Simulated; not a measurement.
# O8Mn2Ge2, PBE +U: a self-consistent calculation at fixed positions

Program: an electronic-structure code (development build), plane waves with its own PAW datasets. The cell is a known structure type with other elements put in, then strained and with its atoms displaced. It was generated, and needn't be a real material.

## Input

Lengths are in Å, energies in eV and positions fractional. Keys for the starting density, mixing and convergence are left out.

```yaml
crystal:
  lattice:
    - [3.64496, -0.00793, 0.000152]
    - [1.837884, -7.074114, 0.001329]
    - [-0.000219, 0.00093, -5.23544]
  atoms:
    - { symbol: O, position: [0.206971, 0.623872, 0.519138] }
    - { symbol: O, position: [0.804319, 0.379619, 0.013178] }
    - { symbol: O, position: [0.819836, 0.369674, 0.486362] }
    - { symbol: O, position: [0.181467, 0.624174, 0.981235] }
    - { symbol: Mn, position: [0.092663, 0.826131, 0.756906], spin: 4.5 }
    - { symbol: Mn, position: [0.924695, 0.166654, 0.244276], spin: 4.5 }
    - { symbol: Ge, position: [0.294898, 0.373517, 0.758861] }
    - { symbol: Ge, position: [0.678015, 0.623089, 0.249939] }
    - { symbol: O, position: [0.592293, 0.81503, 0.745157] }
    - { symbol: O, position: [0.411944, 0.177724, 0.253957] }
    - { symbol: O, position: [0.000893, 0.001667, 0.004252] }
    - { symbol: O, position: [0.986195, 0.997802, 0.49185] }
kpoints:
  mp_grid: { grid: [5, 3, 4], shift: [0.0, 0.0, 0.0] }
magnetization:
  spin_polarized: true
scf:
  occupations: { method: fermi_dirac }
hamiltonian:
  pseudopotentials: { kind: paw }
  xc: pbe
  hubbard:
    projectors: all-electron-ortho-atomic
    sites: [{ species: Mn, l: d, u_eff: 2.08 }]
basis:
  ecutwfc: 420
```

## Result

- Free energy: -20915.5505 eV per cell, -1742.9625 eV per atom (its zero depends on the PAW datasets)
- Energy extrapolated to zero smearing: -20915.4091 eV per cell
- Valence electrons: 106
- k-points at the start of the run: 31
- Spin: collinear
- Total spin moment of the cell: about 0.2 μB

Electrons near each atom are the smooth valence density's integral over a sphere (radii in Å: O 0.95, Mn 1.40, Ge 1.40). The spheres may overlap, only waves up to 11 Å⁻¹ are summed, and the values aren't ionic charges. The spin moments are the program's own, from other spheres that don't overlap.

| Atom | Electrons | Spin moment, μB |
|---|---|---|
| O 1 | 5.59 | -0.05 |
| O 2 | 5.61 | 0.02 |
| O 3 | 5.58 | 0.02 |
| O 4 | 5.62 | -0.05 |
| Mn 5 | 16.47 | 1.91 |
| Mn 6 | 16.74 | -1.69 |
| Ge 7 | 12.59 | 0.02 |
| Ge 8 | 12.58 | -0.04 |
| O 9 | 5.63 | -0.16 |
| O 10 | 5.63 | 0.19 |
| O 11 | 5.72 | 0.04 |
| O 12 | 5.65 | 0.08 |

Long-wave Fourier components of the smooth valence density, as its integral over the cell times exp(-iG·r), in electrons:

| h k l | d, Å | Re | Im |
|---|---|---|---|
| 0 1 0 | 7.070 | -4.71 | 0.18 |
| 0 0 1 | 5.235 | 1.36 | -0.07 |
| 0 1 -1 | 4.208 | 15.9 | 0.92 |
| 0 1 1 | 4.207 | -16.5 | -1.44 |
| 0 2 0 | 3.535 | -8.37 | -0.82 |
| 1 1 0 | 3.533 | 20.0 | -1.23 |
| 1 0 0 | 3.526 | 20.2 | -1.27 |
| 0 2 -1 | 2.930 | 40.7 | 2.12 |
| 0 2 1 | 2.929 | -40.2 | -1.45 |
| 1 1 -1 | 2.929 | 24.4 | 1.73 |
| 1 1 1 | 2.929 | -24.0 | -1.10 |
| 1 0 1 | 2.925 | 25.4 | 0.12 |
| 1 0 -1 | 2.925 | -23.4 | -1.30 |
| 1 2 0 | 2.889 | 10.2 | 2.45 |

This state isn't known to be the ground state.
